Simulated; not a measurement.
# Rb3Lu3O6, r2SCAN: a self-consistent calculation at fixed positions

Program: an electronic-structure code (development build), plane waves with its own PAW datasets. The cell is a slab in vacuum. It was generated, and needn't be a real material.

## Input

Lengths are in Å, energies in eV and positions fractional. Keys for the starting density, mixing and convergence are left out.

```yaml
crystal:
  lattice:
    - [6.599933, 0.0, 0.0]
    - [-0.791106, -3.254872, 0.0]
    - [0.0, 0.0, 24.23968335]
  atoms:
    - { symbol: Rb, position: [0.945571, 0.446018, 0.41857442] }
    - { symbol: Rb, position: [0.869924, 0.940472, 0.54879221] }
    - { symbol: Rb, position: [0.784021, 0.420058, 0.66952294] }
    - { symbol: Lu, position: [0.452425, 0.669931, 0.3603797] }
    - { symbol: Lu, position: [0.353598, 0.180888, 0.49855371] }
    - { symbol: Lu, position: [0.323437, 0.675237, 0.61681141] }
    - { symbol: O, position: [0.687851, 0.353221, 0.33047706] }
    - { symbol: O, position: [0.588182, 0.789646, 0.45837724] }
    - { symbol: O, position: [0.533039, 0.244413, 0.58227515] }
    - { symbol: O, position: [0.26445, 0.125063, 0.39487811] }
    - { symbol: O, position: [0.202806, 0.587387, 0.52374383] }
    - { symbol: O, position: [0.144528, 0.071702, 0.64147004] }
kpoints:
  mp_grid: { grid: [3, 6, 1], shift: [0.0, 0.5, 0.0] }
magnetization:
  spin_polarized: false
scf:
  occupations: { method: fermi_dirac }
hamiltonian:
  pseudopotentials: { kind: paw }
  xc: r2scan
basis:
  ecutwfc: 500
```

## Result

- Free energy: -57489.3056 eV per cell, -4790.7755 eV per atom (its zero depends on the PAW datasets)
- Energy extrapolated to zero smearing: -57489.2309 eV per cell
- Valence electrons: 138
- k-points at the start of the run: 9
- Spin: not polarised

Electrons near each atom are the smooth valence density's integral over a sphere (radii in Å: Rb 1.40, Lu 1.40, O 0.95). The spheres may overlap, only waves up to 11 Å⁻¹ are summed, and the values aren't ionic charges.

| Atom | Electrons |
|---|---|
| Rb 1 | 7.54 |
| Rb 2 | 7.55 |
| Rb 3 | 7.51 |
| Lu 4 | 22.90 |
| Lu 5 | 23.22 |
| Lu 6 | 23.14 |
| O 7 | 5.52 |
| O 8 | 5.59 |
| O 9 | 5.70 |
| O 10 | 5.69 |
| O 11 | 5.84 |
| O 12 | 5.72 |

Long-wave Fourier components of the smooth valence density, as the integral over the cell of the density times exp(-iG·r), in electrons:

| h k l | d, Å | Re | Im |
|---|---|---|---|
| 0 0 1 | 24.240 | -108 | 1.29 |
| 0 0 2 | 12.120 | 40.2 | -3.48 |
| 0 0 3 | 8.080 | 17.4 | 6.68 |
| 1 0 0 | 6.413 | -39.8 | -35.8 |
| 1 0 1 | 6.200 | 38.2 | 45.6 |
| 1 0 -1 | 6.200 | 22.7 | 19.5 |
| 0 0 4 | 6.060 | -32.3 | -8.99 |
| 1 0 2 | 5.668 | -21.2 | -35.2 |
| 1 0 -2 | 5.668 | 2.57 | -8.38 |
| 1 0 3 | 5.023 | 1.26 | 5.85 |
| 1 0 -3 | 5.023 | -19.2 | 4.78 |
| 0 0 5 | 4.848 | 8.46 | 7.26 |
| 1 0 4 | 4.405 | 9.06 | 22.0 |
| 1 0 -4 | 4.405 | 16.3 | -4.95 |

This state isn't known to be the ground state.
